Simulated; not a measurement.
# Cs2Se6Tb2Zn2, PBE: a self-consistent calculation at fixed positions

Program: an electronic-structure code (development build), plane waves with its own PAW datasets. The cell is disordered. It was generated, and needn't be a real material.

## Input

Lengths are in Å, energies in eV and positions fractional. Keys for the starting density, mixing and convergence are left out.

```yaml
crystal:
  lattice:
    - [7.805095, 0.040174, 2.287188]
    - [0.330439, 6.76658, -0.215043]
    - [-0.101826, -1.542508, 7.398804]
  atoms:
    - { symbol: Cs, position: [0.374824, 0.092458, 0.413577] }
    - { symbol: Cs, position: [0.679054, 0.991032, 0.855923] }
    - { symbol: Se, position: [0.272067, 0.915184, 0.818065] }
    - { symbol: Se, position: [0.297361, 0.592035, 0.271105] }
    - { symbol: Tb, position: [0.978197, 0.898819, 0.178055] }
    - { symbol: Tb, position: [0.441126, 0.499573, 0.836635] }
    - { symbol: Se, position: [0.07872, 0.786243, 0.590664] }
    - { symbol: Se, position: [0.552503, 0.589364, 0.431444] }
    - { symbol: Se, position: [0.008989, 0.417306, 0.67968] }
    - { symbol: Se, position: [0.194047, 0.256015, 0.095656] }
    - { symbol: Zn, position: [0.891792, 0.484171, 0.274383] }
    - { symbol: Zn, position: [0.766059, 0.261526, 0.51643] }
kpoints:
  mp_grid: { grid: [3, 3, 3], shift: [0.5, 0.0, 0.5] }
magnetization:
  spin_polarized: false
scf:
  occupations: { method: fermi_dirac }
  lower_state_search: "off"
hamiltonian:
  pseudopotentials: { kind: paw }
  xc: pbe
basis:
  ecutwfc: 420
```

## Result

- Free energy: -70675.1320 eV per cell, -5889.5943 eV per atom (its zero depends on the PAW datasets)
- Energy extrapolated to zero smearing: -70674.1689 eV per cell
- Valence electrons: 176
- k-points at the start of the run: 14
- Spin: not polarised

Electrons near each atom are the smooth valence density's integral over a sphere (radii in Å: Cs 1.40, Se 1.40, Tb 1.40, Zn 1.40). The spheres may overlap, only waves up to 11 Å⁻¹ are summed, and the values aren't ionic charges.

| Atom | Electrons |
|---|---|
| Cs 1 | 6.72 |
| Cs 2 | 6.68 |
| Se 3 | 14.95 |
| Se 4 | 14.94 |
| Tb 5 | 16.79 |
| Tb 6 | 16.82 |
| Se 7 | 14.85 |
| Se 8 | 14.89 |
| Se 9 | 14.79 |
| Se 10 | 14.95 |
| Zn 11 | 11.02 |
| Zn 12 | 11.09 |

Long-wave Fourier components of the smooth valence density, as its integral over the cell times exp(-iG·r), in electrons:

| h k l | d, Å | Re | Im |
|---|---|---|---|
| 1 0 0 | 7.802 | 15.2 | -30.6 |
| 0 0 1 | 7.053 | -14.4 | -2.99 |
| 0 1 0 | 6.547 | -24.4 | 9.84 |
| 1 0 1 | 6.158 | 2.14 | -30.1 |
| 0 1 -1 | 5.559 | 16.9 | -13.3 |
| 1 1 0 | 5.314 | 28.1 | -3.62 |
| 1 -1 1 | 4.824 | 30.7 | -11.3 |
| 1 -1 0 | 4.761 | 3.79 | -2.44 |
| 1 0 -1 | 4.628 | -5.55 | -10.2 |
| 0 1 1 | 4.283 | 18.9 | -0.96 |
| 1 1 -1 | 4.280 | -20.3 | 4.42 |
| 1 1 1 | 4.210 | -6.90 | 10.4 |
| 2 0 1 | 3.908 | -0.98 | 14.7 |
| 2 0 0 | 3.901 | 10.6 | 8.07 |

This state isn't known to be the ground state.
